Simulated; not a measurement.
# Ti2Ge2Nd2, a composed functional: a self-consistent calculation at fixed positions

Program: an electronic-structure code (development build), plane waves with its own PAW datasets. The cell is strained, with displaced atoms. It was generated, and needn't be a real material.

## Input

Lengths are in Å, energies in eV and positions fractional. Keys for the starting density, mixing and convergence are left out.

```yaml
crystal:
  lattice:
    - [4.04167, 0.096314, -0.084586]
    - [0.096314, 4.305715, -0.027688]
    - [-0.16127, -0.052788, 7.527273]
  atoms:
    - { symbol: Ti, position: [0.754106, 0.2314, 0.936089] }
    - { symbol: Ti, position: [0.276134, 0.675979, 0.001635] }
    - { symbol: Ge, position: [0.269985, 0.295826, 0.212945] }
    - { symbol: Ge, position: [0.768558, 0.726418, 0.785083] }
    - { symbol: Nd, position: [0.245978, 0.288065, 0.641986] }
    - { symbol: Nd, position: [0.753366, 0.769096, 0.347692] }
kpoints:
  mp_grid: { grid: [5, 4, 3], shift: [0.0, 0.0, 0.5] }
magnetization:
  spin_polarized: false
scf:
  occupations: { method: fermi_dirac }
  lower_state_search: "off"
hamiltonian:
  pseudopotentials: { kind: paw }
  xc:
    exchange: { pbe: { weight: 1.0, kappa: 0.609, mu: 0.1388 } }
    correlation: pbe
basis:
  ecutwfc: 420
```

## Result

- Free energy: -27933.3505 eV per cell, -4655.5584 eV per atom (its zero depends on the PAW datasets)
- Energy extrapolated to zero smearing: -27932.7291 eV per cell
- Valence electrons: 80
- k-points at the start of the run: 31
- Spin: not polarised

Electrons near each atom are the smooth valence density's integral over a sphere (radii in Å: Ti 1.40, Ge 1.40, Nd 1.40). The spheres may overlap, only waves up to 11 Å⁻¹ are summed, and the values aren't ionic charges.

| Atom | Electrons |
|---|---|
| Ti 1 | 11.04 |
| Ti 2 | 11.09 |
| Ge 3 | 13.16 |
| Ge 4 | 13.36 |
| Nd 5 | 11.63 |
| Nd 6 | 11.54 |

Long-wave Fourier components of the smooth valence density, as its integral over the cell times exp(-iG·r), in electrons:

| h k l | d, Å | Re | Im |
|---|---|---|---|
| 0 0 1 | 7.522 | 12.3 | 3.75 |
| 0 1 0 | 4.302 | -9.25 | -0.43 |
| 1 0 0 | 4.036 | -0.94 | 0.10 |
| 0 0 2 | 3.761 | -9.86 | 5.50 |
| 0 1 -1 | 3.754 | 0.83 | 0.58 |
| 0 1 1 | 3.715 | -7.59 | -0.40 |
| 1 0 -1 | 3.620 | 9.82 | -2.94 |
| 1 0 1 | 3.496 | -12.7 | 2.32 |
| 1 1 0 | 3.013 | -17.3 | 8.78 |
| 1 -1 0 | 2.878 | 17.9 | 6.39 |
| 0 1 -2 | 2.848 | 15.4 | -3.14 |
| 1 1 -1 | 2.836 | 12.7 | 0.10 |
| 0 1 2 | 2.815 | -13.1 | 3.64 |
| 1 0 -2 | 2.811 | 23.6 | -3.95 |

This state isn't known to be the ground state.
